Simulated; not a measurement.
# Pb3I6, PBE: a self-consistent calculation at fixed positions

Program: an electronic-structure code (development build), plane waves with its own PAW datasets. The cell is strained, with displaced atoms. It was generated, and needn't be a real material.

## Input

Lengths are in Å, energies in eV and positions fractional. Keys for the starting density, mixing and convergence are left out.

```yaml
crystal:
  lattice:
    - [4.667034, 0.001794, 0.006538]
    - [-2.331963, 4.037976, -0.01494]
    - [0.030039, -0.061915, 21.459059]
  atoms:
    - { symbol: Pb, position: [0.938897, 0.956662, 0.006375] }
    - { symbol: Pb, position: [0.032193, 0.034696, 0.334281] }
    - { symbol: Pb, position: [0.66585, 0.223045, 0.667211] }
    - { symbol: I, position: [0.942702, 0.907249, 0.577514] }
    - { symbol: I, position: [0.312437, 0.655683, 0.075379] }
    - { symbol: I, position: [0.556167, 0.257357, 0.915706] }
    - { symbol: I, position: [0.281239, 0.617442, 0.74947] }
    - { symbol: I, position: [0.756183, 0.400938, 0.239518] }
    - { symbol: I, position: [0.269377, 0.698581, 0.431103] }
kpoints:
  mp_grid: { grid: [5, 5, 1], shift: [0.0, 0.0, 0.5] }
magnetization:
  spin_polarized: false
scf:
  occupations: { method: fermi_dirac }
  lower_state_search: "off"
hamiltonian:
  pseudopotentials: { kind: paw }
  xc: pbe
basis:
  ecutwfc: 420
```

## Result

- Free energy: -80801.9536 eV per cell, -8977.9948 eV per atom (its zero depends on the PAW datasets)
- Energy extrapolated to zero smearing: -80801.9535 eV per cell
- Valence electrons: 144
- k-points at the start of the run: 13
- Spin: not polarised

Electrons near each atom are the smooth valence density's integral over a sphere (radii in Å: Pb 1.40, I 1.40). The spheres may overlap, only waves up to 11 Å⁻¹ are summed, and the values aren't ionic charges.

| Atom | Electrons |
|---|---|
| Pb 1 | 11.87 |
| Pb 2 | 11.77 |
| Pb 3 | 11.84 |
| I 4 | 15.07 |
| I 5 | 15.13 |
| I 6 | 15.06 |
| I 7 | 15.09 |
| I 8 | 15.05 |
| I 9 | 15.04 |

Long-wave Fourier components of the smooth valence density, as its integral over the cell times exp(-iG·r), in electrons:

| h k l | d, Å | Re | Im |
|---|---|---|---|
| 0 0 1 | 21.459 | 0.36 | 1.21 |
| 0 0 2 | 10.729 | 4.77 | -3.23 |
| 0 0 3 | 7.153 | 29.6 | -1.33 |
| 0 0 4 | 5.365 | 8.25 | 1.92 |
| 0 0 5 | 4.292 | 0.41 | -6.30 |
| 1 0 0 | 4.042 | 4.97 | -5.19 |
| 1 -1 0 | 4.040 | -13.9 | -0.20 |
| 0 1 0 | 4.039 | -0.57 | 8.88 |
| 1 -1 1 | 3.974 | -4.48 | -4.72 |
| 0 1 -1 | 3.973 | -12.7 | -13.9 |
| 1 0 -1 | 3.973 | -18.1 | 15.0 |
| 1 0 1 | 3.972 | -15.3 | -10.8 |
| 1 -1 -1 | 3.966 | 1.71 | 1.72 |
| 0 1 1 | 3.965 | -5.70 | -7.17 |

This state isn't known to be the ground state.
